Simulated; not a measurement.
# NBe3Au, r2SCAN: a self-consistent calculation at fixed positions

Program: an electronic-structure code (development build), plane waves with its own PAW datasets. The cell is a known structure type with other elements put in, at an estimated volume. It was generated, and needn't be a real material.

## Input

Lengths are in Å, energies in eV and positions fractional. Keys for the starting density, mixing and convergence are left out.

```yaml
crystal:
  lattice:
    - [3.640264, 0.0, 0.0]
    - [0.0, 3.640264, 0.0]
    - [0.0, 0.0, 3.640264]
  atoms:
    - { symbol: "N", position: [0.0, 0.0, 0.0] }
    - { symbol: Be, position: [0.0, 0.5, 0.5] }
    - { symbol: Be, position: [0.5, 0.0, 0.5] }
    - { symbol: Be, position: [0.5, 0.5, 0.0] }
    - { symbol: Au, position: [0.5, 0.5, 0.5] }
kpoints:
  mp_grid: { grid: [5, 5, 5], shift: [0.5, 0.5, 0.5] }
magnetization:
  spin_polarized: false
scf:
  occupations: { method: fermi_dirac }
  lower_state_search: "off"
hamiltonian:
  pseudopotentials: { kind: paw }
  xc: r2scan
basis:
  ecutwfc: 500
```

## Result

- Free energy: -13814.4498 eV per cell, -2762.8900 eV per atom (its zero depends on the PAW datasets)
- Energy extrapolated to zero smearing: -13814.4159 eV per cell
- Valence electrons: 30
- k-points at the start of the run: 10
- Spin: not polarised

Electrons near each atom are the smooth valence density's integral over a sphere (radii in Å: N 1.02, Be 1.31, Au 1.40). The spheres may overlap, only waves up to 11 Å⁻¹ are summed, and the values aren't ionic charges.

| Atom | Electrons |
|---|---|
| N 1 | 4.38 |
| Be 2 | 4.28 |
| Be 3 | 4.28 |
| Be 4 | 4.28 |
| Au 5 | 19.47 |

Long-wave Fourier components of the smooth valence density, as its integral over the cell times exp(-iG·r), in electrons:

| h k l | d, Å | Re | Im |
|---|---|---|---|
| 0 0 1 | 3.640 | -10.5 | 0.00 |
| 0 1 0 | 3.640 | -10.5 | 0.00 |
| 1 0 0 | 3.640 | -10.5 | 0.00 |
| 0 1 1 | 2.574 | 12.6 | 0.00 |
| 0 1 -1 | 2.574 | 12.6 | 0.00 |
| 1 0 1 | 2.574 | 12.6 | 0.00 |
| 1 0 -1 | 2.574 | 12.6 | 0.00 |
| 1 1 0 | 2.574 | 12.6 | 0.00 |
| 1 -1 0 | 2.574 | 12.6 | 0.00 |
| 1 1 1 | 2.102 | -5.14 | 0.00 |
| 1 1 -1 | 2.102 | -5.14 | 0.00 |
| 1 -1 1 | 2.102 | -5.14 | 0.00 |
| 1 -1 -1 | 2.102 | -5.14 | 0.00 |
| 0 0 2 | 1.820 | 7.33 | 0.00 |

This state isn't known to be the ground state.
